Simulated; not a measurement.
# K3Cl3, a composed functional: a self-consistent calculation at fixed positions

Program: an electronic-structure code (development build), plane waves with its own PAW datasets. The cell is a known structure type with other elements put in, at an estimated volume. It was generated, and needn't be a real material.

## Input

Lengths are in Å, energies in eV and positions fractional. Keys for the starting density, mixing and convergence are left out.

```yaml
crystal:
  lattice:
    - [2.256109, 3.907714, 0.0]
    - [-4.512238, 0.0, 0.0]
    - [0.0, 0.0, 12.399355]
  atoms:
    - { symbol: K, position: [0.00143, 0.99976, 0.43596] }
    - { symbol: K, position: [0.00024, 0.00167, 0.76929] }
    - { symbol: K, position: [0.99833, 0.99858, 0.10263] }
    - { symbol: Cl, position: [0.66982, 0.33569, 0.60215] }
    - { symbol: Cl, position: [0.66431, 0.33413, 0.93549] }
    - { symbol: Cl, position: [0.66587, 0.33018, 0.26882] }
kpoints:
  mp_grid: { grid: [3, 3, 1], shift: [0, 0, 0] }
magnetization:
  spin_polarized: false
scf:
  occupations: { method: fermi_dirac }
hamiltonian:
  pseudopotentials: { kind: paw }
  xc: { exchange: pbe, correlation: pbe, exx: { coeff: 0.105 } }
basis:
  ecutwfc: 420
```

## Result

The hybrid ran on the mesh above. Its free energy and density were then corrected to a 5×5×2 mesh, by adding the change that a PBE run showed between the two meshes.

- Free energy: -7865.8761 eV per cell, -1310.9794 eV per atom (its zero depends on the PAW datasets)
- Valence electrons: 48
- k-points at the start of the run: 3
- Spin: not polarised

Electrons near each atom are the smooth valence density's integral over a sphere (radii in Å: K 1.40, Cl 1.28). The spheres may overlap, only waves up to 11 Å⁻¹ are summed, and the values aren't ionic charges.

| Atom | Electrons |
|---|---|
| K 1 | 7.80 |
| K 2 | 7.80 |
| K 3 | 7.80 |
| Cl 4 | 6.21 |
| Cl 5 | 6.21 |
| Cl 6 | 6.21 |

Long-wave Fourier components of the smooth valence density, as its integral over the cell times exp(-iG·r), in electrons:

| h k l | d, Å | Re | Im |
|---|---|---|---|
| 0 0 3 | 4.133 | -1.44 | -3.39 |
| 0 1 0 | 3.908 | 11.2 | -12.6 |
| 1 0 0 | 3.908 | 11.2 | 12.6 |
| 1 -1 0 | 3.908 | 11.2 | -12.6 |
| 0 1 1 | 3.727 | 0.05 | -0.11 |
| 0 1 -1 | 3.727 | -0.01 | 0.14 |
| 1 0 1 | 3.727 | -0.12 | 0.08 |
| 1 0 -1 | 3.727 | -0.12 | -0.01 |
| 1 -1 1 | 3.727 | 0.07 | 0.09 |
| 1 -1 -1 | 3.727 | 0.12 | -0.06 |
| 0 1 2 | 3.306 | -0.01 | 0.18 |
| 0 1 -2 | 3.306 | -0.18 | 0.08 |
| 1 0 2 | 3.306 | 0.16 | -0.12 |
| 1 0 -2 | 3.306 | -0.15 | 0.10 |

This state isn't known to be the ground state.
